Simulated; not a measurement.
# S4Ni2Li2, r2SCAN: a self-consistent calculation at fixed positions

Program: an electronic-structure code (development build), plane waves with its own PAW datasets. The cell is a known structure type with other elements put in, at an estimated volume. It was generated, and needn't be a real material.

## Input

Lengths are in Å, energies in eV and positions fractional. Keys for the starting density, mixing and convergence are left out.

```yaml
crystal:
  lattice:
    - [1.5647022, 2.71014357, 0.0]
    - [-1.5647022, 2.71014357, 0.0]
    - [0.0, 0.0, 13.49939598]
  atoms:
    - { symbol: S, position: [0.3333, 0.3334, 0.142] }
    - { symbol: S, position: [0.6666, 0.6667, 0.642] }
    - { symbol: S, position: [0.3333, 0.3334, 0.358] }
    - { symbol: S, position: [0.6667, 0.6667, 0.858] }
    - { symbol: Ni, position: [0.0, 0.0, 0.25], spin: 2.0 }
    - { symbol: Ni, position: [0.0, 0.0, 0.75], spin: 2.0 }
    - { symbol: Li, position: [0.0, 0.0, 0.0] }
    - { symbol: Li, position: [0.0, 0.0, 0.5] }
kpoints:
  mp_grid: { grid: [7, 7, 2], shift: [0.0, 0.0, 0.0] }
magnetization:
  spin_polarized: true
scf:
  occupations: { method: fermi_dirac }
hamiltonian:
  pseudopotentials: { kind: paw }
  xc: r2scan
basis:
  ecutwfc: 500
```

## Result

- Free energy: -15727.9237 eV per cell, -1965.9905 eV per atom (its zero depends on the PAW datasets)
- Energy extrapolated to zero smearing: -15727.8739 eV per cell
- Valence electrons: 66
- k-points at the start of the run: 32
- Spin: collinear
- Total spin moment of the cell: about 0.0 μB

Electrons near each atom are the smooth valence density's integral over a sphere (radii in Å: S 1.32, Ni 1.38, Li 1.40). The spheres may overlap, only waves up to 11 Å⁻¹ are summed, and the values aren't ionic charges. The spin moments are the program's own, from other spheres that don't overlap.

| Atom | Electrons | Spin moment, μB |
|---|---|---|
| S 1 | 5.41 | 0.15 |
| S 2 | 5.41 | -0.15 |
| S 3 | 5.41 | 0.15 |
| S 4 | 5.41 | -0.15 |
| Ni 5 | 17.96 | 1.04 |
| Ni 6 | 17.96 | -1.04 |
| Li 7 | 2.67 | 0.00 |
| Li 8 | 2.67 | 0.00 |

Long-wave Fourier components of the smooth valence density, as its integral over the cell times exp(-iG·r), in electrons:

| h k l | d, Å | Re | Im |
|---|---|---|---|
| 0 0 2 | 6.750 | -32.9 | 0.00 |
| 0 0 4 | 3.375 | 21.0 | 0.00 |
| 0 1 0 | 2.710 | 24.9 | 0.00 |
| 1 0 0 | 2.710 | 24.9 | 0.00 |
| 1 1 0 | 2.710 | 24.9 | 0.00 |
| 0 1 1 | 2.657 | -5.57 | 0.00 |
| 0 1 -1 | 2.657 | 5.57 | 0.00 |
| 1 0 1 | 2.657 | -5.57 | 0.00 |
| 1 0 -1 | 2.657 | 5.57 | 0.00 |
| 1 1 1 | 2.657 | 5.57 | 0.00 |
| 1 1 -1 | 2.657 | -5.57 | 0.00 |
| 0 1 2 | 2.515 | -20.6 | 0.00 |
| 0 1 -2 | 2.515 | -20.6 | 0.00 |
| 1 0 2 | 2.515 | -20.6 | 0.00 |

This state isn't known to be the ground state.
